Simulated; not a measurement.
# PrSi2Re2, PBE: a self-consistent calculation at fixed positions

Program: an electronic-structure code (development build), plane waves with its own PAW datasets. The cell is a known structure type with other elements put in, then strained and with its atoms displaced. It was generated, and needn't be a real material.

## Input

Lengths are in Å, energies in eV and positions fractional. Keys for the starting density, mixing and convergence are left out.

```yaml
crystal:
  lattice:
    - [-0.028812, 4.168687, 0.008091]
    - [4.270605, -0.028812, 0.008333]
    - [2.11103, 2.060358, -4.750526]
  atoms:
    - { symbol: Pr, position: [0.041994, 0.016211, 0.956613] }
    - { symbol: Si, position: [0.481445, 0.420968, 0.228758] }
    - { symbol: Si, position: [0.614433, 0.591612, 0.771728] }
    - { symbol: Re, position: [0.712379, 0.211918, 0.509728] }
    - { symbol: Re, position: [0.283296, 0.791295, 0.459014] }
kpoints:
  mp_grid: { grid: [5, 5, 4], shift: [0.0, 0.0, 0.5] }
magnetization:
  spin_polarized: false
scf:
  occupations: { method: fermi_dirac }
  lower_state_search: "off"
hamiltonian:
  pseudopotentials: { kind: paw }
  xc: pbe
basis:
  ecutwfc: 420
```

## Result

- Free energy: -29941.9102 eV per cell, -5988.3820 eV per atom (its zero depends on the PAW datasets)
- Energy extrapolated to zero smearing: -29941.7413 eV per cell
- Valence electrons: 51
- k-points at the start of the run: 50
- Spin: not polarised

Electrons near each atom are the smooth valence density's integral over a sphere (radii in Å: Pr 1.40, Si 1.40, Re 1.40). The spheres may overlap, only waves up to 11 Å⁻¹ are summed, and the values aren't ionic charges.

| Atom | Electrons |
|---|---|
| Pr 1 | 10.56 |
| Si 2 | 4.59 |
| Si 3 | 3.98 |
| Re 4 | 14.09 |
| Re 5 | 13.83 |

Long-wave Fourier components of the smooth valence density, as its integral over the cell times exp(-iG·r), in electrons:

| h k l | d, Å | Re | Im |
|---|---|---|---|
| 0 0 1 | 4.759 | -13.6 | 0.16 |
| 0 1 0 | 3.902 | 9.46 | -0.74 |
| 0 1 1 | 3.890 | 3.30 | 1.29 |
| 1 0 0 | 3.824 | -0.63 | -0.99 |
| 1 0 1 | 3.813 | 6.98 | 0.80 |
| 1 -1 0 | 3.003 | -8.91 | -1.94 |
| 1 1 1 | 2.963 | -8.20 | -2.84 |
| 0 1 -1 | 2.552 | -0.94 | -0.99 |
| 0 1 2 | 2.542 | 3.77 | 1.58 |
| 1 -1 -1 | 2.540 | 17.4 | -2.80 |
| 1 -1 1 | 2.540 | 17.2 | 2.08 |
| 1 0 -1 | 2.529 | 8.85 | -2.70 |
| 1 1 0 | 2.522 | 16.3 | -1.61 |
| 1 0 2 | 2.520 | 5.98 | 1.09 |

This state isn't known to be the ground state.
